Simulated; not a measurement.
# BaAg2S2, PBE: a self-consistent calculation at fixed positions

Program: an electronic-structure code (development build), plane waves with its own PAW datasets. The cell is strained, with displaced atoms. It was generated, and needn't be a real material.

## Input

Lengths are in Å, energies in eV and positions fractional. Keys for the starting density, mixing and convergence are left out.

```yaml
crystal:
  lattice:
    - [4.361128, 0.002202, -0.007477]
    - [-2.178656, 3.805103, -0.027124]
    - [-0.012263, -0.058451, 7.249334]
  atoms:
    - { symbol: Ba, position: [0.974069, 0.988817, 0.003908] }
    - { symbol: Ag, position: [0.320122, 0.65025, 0.623792] }
    - { symbol: Ag, position: [0.65659, 0.293402, 0.372759] }
    - { symbol: S, position: [0.328634, 0.639325, 0.250056] }
    - { symbol: S, position: [0.643963, 0.324395, 0.751311] }
kpoints:
  mp_grid: { grid: [5, 5, 3], shift: [0.5, 0.0, 0.0] }
magnetization:
  spin_polarized: false
scf:
  occupations: { method: cold, width: 0.2533 }
  lower_state_search: "off"
hamiltonian:
  pseudopotentials: { kind: paw }
  xc: pbe
basis:
  ecutwfc: 420
```

## Result

- Free energy: -22939.1932 eV per cell, -4587.8386 eV per atom (its zero depends on the PAW datasets)
- Energy extrapolated to zero smearing: -22939.1932 eV per cell
- Valence electrons: 60
- k-points at the start of the run: 38
- Spin: not polarised

Electrons near each atom are the smooth valence density's integral over a sphere (radii in Å: Ba 1.40, Ag 1.40, S 1.32). The spheres may overlap, only waves up to 11 Å⁻¹ are summed, and the values aren't ionic charges.

| Atom | Electrons |
|---|---|
| Ba 1 | 7.41 |
| Ag 2 | 17.97 |
| Ag 3 | 17.97 |
| S 4 | 5.33 |
| S 5 | 5.31 |

Long-wave Fourier components of the smooth valence density, as the integral over the cell of the density times exp(-iG·r), in electrons:

| h k l | d, Å | Re | Im |
|---|---|---|---|
| 0 0 1 | 7.249 | -16.7 | -0.45 |
| 0 1 0 | 3.806 | -11.6 | -2.35 |
| 1 0 0 | 3.786 | -13.4 | -0.59 |
| 1 -1 0 | 3.782 | -14.5 | 2.26 |
| 0 0 2 | 3.624 | -2.58 | -0.18 |
| 0 1 -1 | 3.392 | 24.3 | 4.04 |
| 1 0 -1 | 3.371 | 1.93 | 0.79 |
| 1 -1 1 | 3.360 | 5.02 | 0.55 |
| 0 1 1 | 3.347 | 0.40 | -0.93 |
| 1 -1 -1 | 3.346 | 24.9 | -2.45 |
| 1 0 1 | 3.341 | 24.9 | 2.33 |
| 0 1 -2 | 2.646 | -15.5 | -2.60 |
| 1 0 -2 | 2.632 | 24.8 | 1.79 |
| 1 -1 2 | 2.624 | 23.0 | -1.50 |

This state isn't known to be the ground state.
